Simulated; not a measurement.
# Na6O5Hg, r2SCAN: a self-consistent calculation at fixed positions

Program: an electronic-structure code (development build), plane waves with its own PAW datasets. The cell is a known structure type with other elements put in, at an estimated volume. It was generated, and needn't be a real material.

## Input

Lengths are in Å, energies in eV and positions fractional. Keys for the starting density, mixing and convergence are left out.

```yaml
crystal:
  lattice:
    - [0.0, 0.0, 5.538878]
    - [3.849246, -3.849246, 2.769439]
    - [3.849246, 3.849246, -2.769439]
  atoms:
    - { symbol: Na, position: [0.283, 0.0, 0.586] }
    - { symbol: Na, position: [0.283, 0.414, 0.0] }
    - { symbol: Na, position: [0.697, 0.0, 0.414] }
    - { symbol: Na, position: [0.697, 0.586, 0.0] }
    - { symbol: O, position: [0.0, 0.272, 0.272] }
    - { symbol: O, position: [0.272, 0.728, 0.272] }
    - { symbol: O, position: [0.0, 0.728, 0.728] }
    - { symbol: O, position: [0.728, 0.272, 0.728] }
    - { symbol: O, position: [0.45, 0.0, 0.0] }
    - { symbol: Na, position: [0.75, 0.5, 0.5] }
    - { symbol: Na, position: [0.25, 0.5, 0.5] }
    - { symbol: Hg, position: [0.06, 0.0, 0.0] }
kpoints:
  mp_grid: { grid: [4, 4, 4], shift: [0.0, 0.0, 0.0] }
magnetization:
  spin_polarized: false
scf:
  occupations: { method: gaussian, width: 0.0192 }
  lower_state_search: "off"
hamiltonian:
  pseudopotentials: { kind: paw }
  xc: r2scan
basis:
  ecutwfc: 500
```

## Result

- Free energy: -25601.7577 eV per cell, -2133.4798 eV per atom (its zero depends on the PAW datasets)
- Energy extrapolated to zero smearing: -25601.7567 eV per cell
- Valence electrons: 104
- k-points at the start of the run: 13
- Spin: not polarised

Electrons near each atom are the smooth valence density's integral over a sphere (radii in Å: Na 1.40, O 0.95, Hg 1.40). The spheres may overlap, only waves up to 11 Å⁻¹ are summed, and the values aren't ionic charges.

| Atom | Electrons |
|---|---|
| Na 1 | 8.48 |
| Na 2 | 8.48 |
| Na 3 | 8.48 |
| Na 4 | 8.48 |
| O 5 | 5.62 |
| O 6 | 5.62 |
| O 7 | 5.62 |
| O 8 | 5.62 |
| O 9 | 5.62 |
| Na 10 | 8.61 |
| Na 11 | 8.61 |
| Hg 12 | 18.77 |

Long-wave Fourier components of the smooth valence density, as its integral over the cell times exp(-iG·r), in electrons:

| h k l | d, Å | Re | Im |
|---|---|---|---|
| 0 0 1 | 5.444 | 5.96 | 0.00 |
| 0 1 0 | 5.444 | 5.96 | 0.00 |
| 1 0 0 | 4.496 | 10.7 | -7.98 |
| 1 0 -1 | 4.496 | 10.7 | -7.98 |
| 1 1 0 | 4.496 | 10.7 | -7.98 |
| 1 1 -1 | 4.496 | 10.7 | -7.98 |
| 0 1 1 | 3.849 | 9.88 | 0.00 |
| 0 1 -1 | 3.849 | 9.88 | 0.00 |
| 1 0 1 | 2.924 | 3.01 | -5.44 |
| 1 0 -2 | 2.924 | 3.01 | -5.44 |
| 1 1 1 | 2.924 | 3.01 | -5.44 |
| 1 1 -2 | 2.924 | 3.01 | -5.44 |
| 1 2 0 | 2.924 | 3.01 | -5.44 |
| 1 2 -1 | 2.924 | 3.01 | -5.44 |

This state isn't known to be the ground state.
